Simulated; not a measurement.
# O2Pr2Te, r2SCAN with spin-orbit coupling: a self-consistent calculation at fixed positions

Program: an electronic-structure code (development build), plane waves with its own PAW datasets. The cell is a known structure type with other elements put in, at an estimated volume. It was generated, and needn't be a real material.

## Input

Lengths are in Å, energies in eV and positions fractional. Keys for the starting density, mixing and convergence are left out.

```yaml
crystal:
  lattice:
    - [0.0, 4.061548, 0.0]
    - [4.061548, 0.0, 0.0]
    - [2.030774, 2.030774, -6.427592]
  atoms:
    - { symbol: O, position: [0.25, 0.75, 0.5] }
    - { symbol: O, position: [0.75, 0.25, 0.5] }
    - { symbol: Pr, position: [0.33996, 0.33996, 0.32008], spin: 2, spin_axis: [0.28846, 0.28846, -0.91301] }
    - { symbol: Pr, position: [0.66004, 0.66004, 0.67992], spin: 2, spin_axis: [0.28846, 0.28846, -0.91301] }
    - { symbol: Te, position: [0.0, 0.0, 0.0] }
kpoints:
  mp_grid: { grid: [5, 5, 3], shift: [0.0, 0.0, 0.0] }
magnetization:
  noncollinear: true
  spin_orbit: true
scf:
  occupations: { method: fermi_dirac }
hamiltonian:
  pseudopotentials: { kind: paw_fr }
  xc: r2scan
basis:
  ecutwfc: 500
```

## Result

- Free energy: -21998.1421 eV per cell, -4399.6284 eV per atom (its zero depends on the PAW datasets)
- Energy extrapolated to zero smearing: -21998.1295 eV per cell
- Valence electrons: 54
- k-points at the start of the run: 24
- Spin: spinor wavefunctions
- Total spin moment of the cell: about (1.1, 1.1, -3.6) μB

Electrons near each atom are the smooth valence density's integral over a sphere (radii in Å: O 0.95, Pr 1.40, Te 1.40). The spheres may overlap, only waves up to 11 Å⁻¹ are summed, and the values aren't ionic charges. The spin moments are the program's own, under a smooth weight round each atom that overlaps its neighbours', so an atom can show some of a neighbour's spin and they needn't add up to the total.

| Atom | Electrons | Spin moment (x, y, z), μB |
|---|---|---|
| O 1 | 5.75 | 0.01, 0.01, -0.04 |
| O 2 | 5.75 | 0.01, 0.01, -0.04 |
| Pr 3 | 10.44 | 0.53, 0.53, -1.69 |
| Pr 4 | 10.44 | 0.53, 0.53, -1.69 |
| Te 5 | 14.22 | -0.01, -0.01, 0.02 |

Long-wave Fourier components of the smooth valence density, as its integral over the cell times exp(-iG·r), in electrons:

| h k l | d, Å | Re | Im |
|---|---|---|---|
| 0 0 1 | 6.428 | -6.26 | 0.00 |
| 0 1 0 | 3.873 | 3.43 | 0.00 |
| 0 1 1 | 3.873 | 3.45 | 0.00 |
| 1 0 0 | 3.873 | 3.43 | 0.00 |
| 1 0 1 | 3.873 | 3.45 | 0.00 |
| 0 0 2 | 3.214 | 11.7 | 0.00 |
| 0 1 2 | 2.948 | 20.2 | 0.00 |
| 0 1 -1 | 2.948 | 20.2 | 0.00 |
| 1 0 2 | 2.948 | 20.2 | 0.00 |
| 1 0 -1 | 2.948 | 20.2 | 0.00 |
| 1 1 1 | 2.872 | 10.7 | 0.00 |
| 1 -1 0 | 2.872 | 10.7 | 0.00 |
| 1 1 0 | 2.622 | 12.6 | 0.00 |
| 1 1 2 | 2.622 | 12.6 | 0.00 |

This state isn't known to be the ground state. An open f shell has many self-consistent states, and a run often ends in a higher one.
